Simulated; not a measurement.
# Mg2Sb2Ba, r2SCAN with spin-orbit coupling: a self-consistent calculation at fixed positions

Program: an electronic-structure code (development build), plane waves with its own PAW datasets. The cell is a known structure type with other elements put in, at an estimated volume. It was generated, and needn't be a real material.

## Input

Lengths are in Å, energies in eV and positions fractional. Keys for the starting density, mixing and convergence are left out.

```yaml
crystal:
  lattice:
    - [4.827821, 0.0, 0.0]
    - [-2.413911, 4.181017, 0.0]
    - [0.0, 0.0, 8.042945]
  atoms:
    - { symbol: Mg, position: [0.3333, 0.6667, 0.6286] }
    - { symbol: Mg, position: [0.6667, 0.3333, 0.3714] }
    - { symbol: Sb, position: [0.3333, 0.6667, 0.2571] }
    - { symbol: Sb, position: [0.6667, 0.3333, 0.7429] }
    - { symbol: Ba, position: [0.0, 0.0, 0.0] }
kpoints:
  mp_grid: { grid: [4, 4, 3], shift: [0.0, 0.0, 0.5] }
magnetization:
  noncollinear: true
  spin_orbit: true
scf:
  occupations: { method: fermi_dirac }
hamiltonian:
  pseudopotentials: { kind: paw_fr }
  xc: r2scan
basis:
  ecutwfc: 500
```

## Result

- Free energy: -22785.0876 eV per cell, -4557.0175 eV per atom (its zero depends on the PAW datasets)
- Energy extrapolated to zero smearing: -22785.0873 eV per cell
- Valence electrons: 60
- k-points at the start of the run: 17
- Spin: spinor wavefunctions, with every site's spin moment under 0.01 μB

Electrons near each atom are the smooth valence density's integral over a sphere (radii in Å: Mg 1.40, Sb 1.40, Ba 1.40). The spheres may overlap, only waves up to 11 Å⁻¹ are summed, and the values aren't ionic charges.

| Atom | Electrons |
|---|---|
| Mg 1 | 8.79 |
| Mg 2 | 8.79 |
| Sb 3 | 13.26 |
| Sb 4 | 13.26 |
| Ba 5 | 7.36 |

Long-wave Fourier components of the smooth valence density, as its integral over the cell times exp(-iG·r), in electrons:

| h k l | d, Å | Re | Im |
|---|---|---|---|
| 0 0 1 | 8.043 | -5.78 | 0.00 |
| 0 1 0 | 4.181 | -13.9 | 0.00 |
| 1 0 0 | 4.181 | -13.9 | 0.00 |
| 1 -1 0 | 4.181 | -13.9 | 0.00 |
| 0 0 2 | 4.021 | -17.5 | 0.00 |
| 0 1 1 | 3.710 | 19.1 | 0.00 |
| 0 1 -1 | 3.710 | 1.91 | 0.00 |
| 1 0 1 | 3.710 | 1.91 | 0.00 |
| 1 0 -1 | 3.710 | 19.1 | 0.00 |
| 1 -1 1 | 3.710 | 19.1 | 0.00 |
| 1 -1 -1 | 3.710 | 1.92 | 0.00 |
| 0 1 2 | 2.898 | 22.8 | 0.00 |
| 0 1 -2 | 2.898 | 1.42 | 0.00 |
| 1 0 2 | 2.898 | 1.42 | 0.00 |

This state isn't known to be the ground state.
